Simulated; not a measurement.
# Co2O4, PBE: a self-consistent calculation at fixed positions

Program: an electronic-structure code (development build), plane waves with its own PAW datasets. The cell is a known structure type with other elements put in, at an estimated volume. It was generated, and needn't be a real material.

## Input

Lengths are in Å, energies in eV and positions fractional. Keys for the starting density, mixing and convergence are left out.

```yaml
crystal:
  lattice:
    - [4.54768753, 0.0, 0.0]
    - [0.0, 4.54768753, 0.0]
    - [0.0, 0.0, 2.98943002]
  atoms:
    - { symbol: Co, position: [0.0, 0.0, 0.0], spin: 5.0 }
    - { symbol: Co, position: [0.5, 0.5, 0.5], spin: 5.0 }
    - { symbol: O, position: [0.304, 0.304, 0.0] }
    - { symbol: O, position: [0.696, 0.696, 0.0] }
    - { symbol: O, position: [0.804, 0.196, 0.5] }
    - { symbol: O, position: [0.196, 0.804, 0.5] }
kpoints:
  mp_grid: { grid: [4, 4, 6], shift: [0.0, 0.0, 0.0] }
magnetization:
  spin_polarized: true
scf:
  occupations: { method: fermi_dirac }
hamiltonian:
  pseudopotentials: { kind: paw }
  xc: pbe
basis:
  ecutwfc: 420
```

## Result

- Free energy: -12516.9430 eV per cell, -2086.1572 eV per atom (its zero depends on the PAW datasets)
- Energy extrapolated to zero smearing: -12516.8821 eV per cell
- Valence electrons: 58
- k-points at the start of the run: 24
- Spin: collinear
- Total spin moment of the cell: about 2.7 μB

Electrons near each atom are the smooth valence density's integral over a sphere (radii in Å: Co 1.39, O 0.95). The spheres may overlap, only waves up to 11 Å⁻¹ are summed, and the values aren't ionic charges. The spin moments are the program's own, from other spheres that don't overlap.

| Atom | Electrons | Spin moment, μB |
|---|---|---|
| Co 1 | 17.32 | 0.89 |
| Co 2 | 17.32 | 0.89 |
| O 3 | 5.53 | 0.20 |
| O 4 | 5.53 | 0.20 |
| O 5 | 5.53 | 0.20 |
| O 6 | 5.53 | 0.20 |

Long-wave Fourier components of the smooth valence density, as the integral over the cell of the density times exp(-iG·r), in electrons:

| h k l | d, Å | Re | Im |
|---|---|---|---|
| 1 1 0 | 3.216 | 27.5 | 0.00 |
| 1 -1 0 | 3.216 | 27.5 | 0.00 |
| 0 1 1 | 2.498 | 17.3 | 0.00 |
| 0 1 -1 | 2.498 | 17.3 | 0.00 |
| 1 0 1 | 2.498 | 17.3 | 0.00 |
| 1 0 -1 | 2.498 | 17.3 | 0.00 |
| 0 2 0 | 2.274 | 10.3 | 0.00 |
| 2 0 0 | 2.274 | 10.3 | 0.00 |
| 1 1 1 | 2.189 | -11.8 | 0.00 |
| 1 1 -1 | 2.189 | -11.8 | 0.00 |
| 1 -1 1 | 2.189 | 11.8 | 0.00 |
| 1 -1 -1 | 2.189 | 11.8 | 0.00 |
| 1 2 0 | 2.034 | 7.21 | 0.00 |
| 1 -2 0 | 2.034 | -7.21 | 0.00 |

This state isn't known to be the ground state.
